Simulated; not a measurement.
# Ba2Ti2O6, PBE +U: a self-consistent calculation at fixed positions

Program: an electronic-structure code (development build), plane waves with its own PAW datasets. The cell matches entry 9014627 of the Crystallography Open Database, at 0.976 times its volume per atom.

## Input

Lengths are in Å, energies in eV and positions fractional. Keys for the starting density, mixing and convergence are left out.

```yaml
crystal:
  lattice:
    - [-3.94811597, -2.81236066, 2.8219815]
    - [0.0, 0.0, 5.643963]
    - [-3.94811597, 2.81236066, 2.8219815]
  atoms:
    - { symbol: Ba, position: [0.0, 0.0, 0.0] }
    - { symbol: Ba, position: [0.5, 0.5, 0.5] }
    - { symbol: Ti, position: [0.25, 0.2643, 0.25] }
    - { symbol: Ti, position: [0.75, 0.7643, 0.75] }
    - { symbol: O, position: [0.0, 0.489, 0.0] }
    - { symbol: O, position: [0.5, 0.989, 0.5] }
    - { symbol: O, position: [0.4939, 0.49833, 0.0061] }
    - { symbol: O, position: [0.9939, 0.99833, 0.5061] }
    - { symbol: O, position: [0.0061, 0.49833, 0.4939] }
    - { symbol: O, position: [0.5061, 0.99833, 0.9939] }
kpoints:
  mp_grid: { grid: [4, 4, 4], shift: [0.5, 0.0, 0.5] }
magnetization:
  spin_polarized: true
scf:
  occupations: { method: gaussian, width: 0.1014 }
hamiltonian:
  pseudopotentials: { kind: paw }
  xc: pbe
  hubbard:
    projectors: all-electron-ortho-atomic
    sites: [{ species: Ti, l: d, u_eff: 5.96 }]
basis:
  ecutwfc: 420
```

## Result

- Free energy: -20308.7803 eV per cell, -2030.8780 eV per atom (its zero depends on the PAW datasets)
- Energy extrapolated to zero smearing: -20308.7803 eV per cell
- Valence electrons: 80
- k-points at the start of the run: 17
- Spin: collinear, with every site's spin moment under 0.01 μB

Electrons near each atom are the smooth valence density's integral over a sphere (radii in Å: Ba 1.40, Ti 1.40, O 0.95). The spheres may overlap, only waves up to 11 Å⁻¹ are summed, and the values aren't ionic charges.

| Atom | Electrons |
|---|---|
| Ba 1 | 7.48 |
| Ba 2 | 7.48 |
| Ti 3 | 11.74 |
| Ti 4 | 11.74 |
| O 5 | 5.76 |
| O 6 | 5.76 |
| O 7 | 5.76 |
| O 8 | 5.76 |
| O 9 | 5.76 |
| O 10 | 5.76 |

Long-wave Fourier components of the smooth valence density, as its integral over the cell times exp(-iG·r), in electrons:

| h k l | d, Å | Re | Im |
|---|---|---|---|
| 0 1 1 | 3.984 | -16.8 | 1.64 |
| 1 1 0 | 3.984 | -16.8 | 1.64 |
| 1 0 1 | 3.948 | -16.8 | 0.00 |
| 1 2 1 | 2.822 | 10.5 | -1.64 |
| 1 0 -1 | 2.812 | 10.8 | 0.00 |
| 0 1 -1 | 2.804 | 10.7 | -2.51 |
| 1 1 2 | 2.804 | 10.7 | -2.51 |
| 1 -1 0 | 2.804 | 10.7 | 2.51 |
| 2 1 1 | 2.804 | 10.7 | -2.51 |
| 0 2 0 | 2.296 | 14.3 | 3.36 |
| 2 2 2 | 2.296 | 14.3 | 3.36 |
| 0 0 2 | 2.291 | 14.1 | 0.00 |
| 2 0 0 | 2.291 | 14.1 | 0.00 |
| 0 2 2 | 1.992 | 29.2 | -0.55 |

This state isn't known to be the ground state.
